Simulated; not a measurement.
# Re2O6Pb2, r2SCAN: a self-consistent calculation at fixed positions

Program: an electronic-structure code (development build), plane waves with its own PAW datasets. The cell is a known structure type with other elements put in, at an estimated volume. It was generated, and needn't be a real material.

## Input

Lengths are in Å, energies in eV and positions fractional. Keys for the starting density, mixing and convergence are left out.

```yaml
crystal:
  lattice:
    - [3.95181092, 0.0, 0.0]
    - [0.0, 3.95181092, 0.0]
    - [0.0, 0.0, 7.90362184]
  atoms:
    - { symbol: Re, position: [0.0, 0.0, 0.0], spin: 3.0 }
    - { symbol: Re, position: [0.0, 0.0, 0.5], spin: 3.0 }
    - { symbol: O, position: [0.5, 0.0, 0.0] }
    - { symbol: O, position: [0.5, 0.0, 0.5] }
    - { symbol: O, position: [0.0, 0.5, 0.0] }
    - { symbol: O, position: [0.0, 0.5, 0.5] }
    - { symbol: O, position: [0.0, 0.0, 0.25] }
    - { symbol: O, position: [0.0, 0.0, 0.75] }
    - { symbol: Pb, position: [0.5, 0.5, 0.25] }
    - { symbol: Pb, position: [0.5, 0.5, 0.75] }
kpoints:
  mp_grid: { grid: [5, 5, 3], shift: [0.0, 0.0, 0.0] }
magnetization:
  spin_polarized: true
scf:
  occupations: { method: fermi_dirac }
hamiltonian:
  pseudopotentials: { kind: paw }
  xc: r2scan
basis:
  ecutwfc: 500
```

## Result

- Free energy: -49012.1849 eV per cell, -4901.2185 eV per atom (its zero depends on the PAW datasets)
- Energy extrapolated to zero smearing: -49012.1357 eV per cell
- Valence electrons: 94
- k-points at the start of the run: 38 (the crystal's symmetry wasn't imposed)
- Spin: collinear
- Total spin moment of the cell: about 0.0 μB

Electrons near each atom are the smooth valence density's integral over a sphere (radii in Å: Re 1.40, O 0.95, Pb 1.40). The spheres may overlap, only waves up to 11 Å⁻¹ are summed, and the values aren't ionic charges. The spin moments are the program's own, from other spheres that don't overlap.

| Atom | Electrons | Spin moment, μB |
|---|---|---|
| Re 1 | 14.36 | -1.02 |
| Re 2 | 14.36 | 1.02 |
| O 3 | 5.81 | -0.11 |
| O 4 | 5.81 | 0.11 |
| O 5 | 5.81 | -0.11 |
| O 6 | 5.81 | 0.11 |
| O 7 | 5.80 | 0.00 |
| O 8 | 5.80 | 0.00 |
| Pb 9 | 11.78 | 0.00 |
| Pb 10 | 11.78 | 0.00 |

Long-wave Fourier components of the smooth valence density, as its integral over the cell times exp(-iG·r), in electrons:

| h k l | d, Å | Re | Im |
|---|---|---|---|
| 0 0 2 | 3.952 | 12.1 | 0.00 |
| 0 1 0 | 3.952 | 12.0 | 0.00 |
| 1 0 0 | 3.952 | 12.0 | 0.00 |
| 0 1 2 | 2.794 | 20.3 | 0.00 |
| 0 1 -2 | 2.794 | 20.3 | 0.00 |
| 1 0 2 | 2.794 | 20.3 | 0.00 |
| 1 0 -2 | 2.794 | 20.3 | 0.00 |
| 1 1 0 | 2.794 | 20.2 | 0.00 |
| 1 -1 0 | 2.794 | 20.2 | 0.00 |
| 1 1 2 | 2.282 | -20.6 | 0.00 |
| 1 1 -2 | 2.282 | -20.6 | 0.00 |
| 1 -1 2 | 2.282 | -20.6 | 0.00 |
| 1 -1 -2 | 2.282 | -20.6 | 0.00 |
| 0 0 4 | 1.976 | 35.3 | 0.00 |

This state isn't known to be the ground state.
